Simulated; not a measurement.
# Se2Zn2S2O2, a composed functional: a self-consistent calculation at fixed positions

Program: an electronic-structure code (development build), plane waves with its own PAW datasets. The cell is a known structure type with other elements put in, at an estimated volume. It was generated, and needn't be a real material.

## Input

Lengths are in Å, energies in eV and positions fractional. Keys for the starting density, mixing and convergence are left out.

```yaml
crystal:
  lattice:
    - [3.757035, 0.0, 0.0]
    - [1.878518, -6.094716, 0.0]
    - [0.0, 0.0, -5.801172]
  atoms:
    - { symbol: Se, position: [0.39205, 0.2159, 0.75] }
    - { symbol: Se, position: [0.60795, 0.7841, 0.25] }
    - { symbol: Zn, position: [0.09778, 0.80444, 0.75] }
    - { symbol: Zn, position: [0.90222, 0.19556, 0.25] }
    - { symbol: S, position: [0.69394, 0.61212, 0.75] }
    - { symbol: S, position: [0.30606, 0.38788, 0.25] }
    - { symbol: O, position: [0.0, 0.0, 0.0] }
    - { symbol: O, position: [0.0, 0.0, 0.5] }
kpoints:
  mp_grid: { grid: [5, 3, 3], shift: [0.0, 0.0, 0.5] }
magnetization:
  spin_polarized: false
scf:
  occupations: { method: fermi_dirac }
  lower_state_search: "off"
hamiltonian:
  pseudopotentials: { kind: paw }
  xc:
    exchange: { pbe: { weight: 1.0, kappa: 1.219, mu: 0.199 } }
    correlation: lda
basis:
  ecutwfc: 420
```

## Result

- Free energy: -20669.7832 eV per cell, -2583.7229 eV per atom (its zero depends on the PAW datasets)
- Energy extrapolated to zero smearing: -20669.7045 eV per cell
- Valence electrons: 80
- k-points at the start of the run: 16
- Spin: not polarised

Electrons near each atom are the smooth valence density's integral over a sphere (radii in Å: Se 1.40, Zn 1.40, S 1.32, O 0.95). The spheres may overlap, only waves up to 11 Å⁻¹ are summed, and the values aren't ionic charges.

| Atom | Electrons |
|---|---|
| Se 1 | 14.49 |
| Se 2 | 14.49 |
| Zn 3 | 12.13 |
| Zn 4 | 12.13 |
| S 5 | 5.33 |
| S 6 | 5.33 |
| O 7 | 5.59 |
| O 8 | 5.59 |

Long-wave Fourier components of the smooth valence density, as its integral over the cell times exp(-iG·r), in electrons:

| h k l | d, Å | Re | Im |
|---|---|---|---|
| 0 1 0 | 6.095 | 17.0 | 0.00 |
| 0 1 1 | 4.202 | 1.48 | 0.00 |
| 0 1 -1 | 4.202 | -1.48 | 0.00 |
| 1 0 0 | 3.590 | 3.84 | 0.00 |
| 1 1 0 | 3.590 | 3.84 | 0.00 |
| 1 0 1 | 3.053 | 18.4 | 0.00 |
| 1 0 -1 | 3.053 | -18.4 | 0.00 |
| 1 1 1 | 3.053 | -18.4 | 0.00 |
| 1 1 -1 | 3.053 | 18.4 | 0.00 |
| 0 2 0 | 3.047 | -23.1 | 0.00 |
| 0 0 2 | 2.901 | -33.9 | 0.00 |
| 1 2 0 | 2.759 | 17.1 | 0.00 |
| 1 -1 0 | 2.759 | 17.1 | 0.00 |
| 0 2 1 | 2.698 | 2.59 | 0.00 |

This state isn't known to be the ground state.
